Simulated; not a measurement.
# Ru4Te8, PBE: a self-consistent calculation at fixed positions

Program: an electronic-structure code (development build), plane waves with its own PAW datasets. The cell is strained, with displaced atoms. It was generated, and needn't be a real material.

## Input

Lengths are in Å, energies in eV and positions fractional. Keys for the starting density, mixing and convergence are left out.

```yaml
crystal:
  lattice:
    - [6.444852, -0.008188, 0.035618]
    - [-0.008188, 6.393907, -0.010277]
    - [0.035618, -0.010277, 6.363853]
  atoms:
    - { symbol: Ru, position: [0.992762, 0.043952, 0.000537] }
    - { symbol: Ru, position: [0.494527, 0.014575, 0.503179] }
    - { symbol: Ru, position: [0.501094, 0.491966, 0.005792] }
    - { symbol: Ru, position: [0.997389, 0.498348, 0.512117] }
    - { symbol: Te, position: [0.360006, 0.383104, 0.376203] }
    - { symbol: Te, position: [0.108501, 0.63312, 0.897916] }
    - { symbol: Te, position: [0.895991, 0.120214, 0.627324] }
    - { symbol: Te, position: [0.608497, 0.871895, 0.134844] }
    - { symbol: Te, position: [0.632765, 0.615154, 0.625111] }
    - { symbol: Te, position: [0.867206, 0.366259, 0.129174] }
    - { symbol: Te, position: [0.142625, 0.868774, 0.379952] }
    - { symbol: Te, position: [0.361583, 0.152009, 0.857139] }
kpoints:
  mp_grid: { grid: [3, 3, 3], shift: [0.5, 0.0, 0.5] }
magnetization:
  spin_polarized: false
scf:
  occupations: { method: fermi_dirac }
  lower_state_search: "off"
hamiltonian:
  pseudopotentials: { kind: paw }
  xc: pbe
basis:
  ecutwfc: 420
```

## Result

- Free energy: -79356.4912 eV per cell, -6613.0409 eV per atom (its zero depends on the PAW datasets)
- Energy extrapolated to zero smearing: -79356.4710 eV per cell
- Valence electrons: 192
- k-points at the start of the run: 14
- Spin: not polarised

Electrons near each atom are the smooth valence density's integral over a sphere (radii in Å: Ru 1.40, Te 1.40). The spheres may overlap, only waves up to 11 Å⁻¹ are summed, and the values aren't ionic charges.

| Atom | Electrons |
|---|---|
| Ru 1 | 15.44 |
| Ru 2 | 15.32 |
| Ru 3 | 15.35 |
| Ru 4 | 15.36 |
| Te 5 | 14.25 |
| Te 6 | 14.17 |
| Te 7 | 14.26 |
| Te 8 | 14.16 |
| Te 9 | 14.20 |
| Te 10 | 14.36 |
| Te 11 | 14.21 |
| Te 12 | 14.25 |

Long-wave Fourier components of the smooth valence density, as its integral over the cell times exp(-iG·r), in electrons:

| h k l | d, Å | Re | Im |
|---|---|---|---|
| 1 0 0 | 6.444 | 1.85 | -2.63 |
| 0 1 0 | 6.394 | -2.66 | -6.86 |
| 0 0 1 | 6.364 | -0.91 | 0.04 |
| 1 0 1 | 4.553 | 0.48 | 5.56 |
| 1 -1 0 | 4.545 | 1.54 | 0.56 |
| 1 1 0 | 4.533 | -0.07 | -4.53 |
| 0 1 -1 | 4.518 | -4.95 | -3.25 |
| 0 1 1 | 4.503 | 1.15 | -2.34 |
| 1 0 -1 | 4.503 | 1.72 | -0.88 |
| 1 -1 1 | 3.716 | 18.7 | 9.13 |
| 1 1 1 | 3.702 | 15.8 | -2.49 |
| 1 1 -1 | 3.683 | 16.7 | 2.09 |
| 1 -1 -1 | 3.681 | 10.0 | -1.30 |
| 2 0 0 | 3.222 | 40.3 | 1.86 |

This state isn't known to be the ground state.
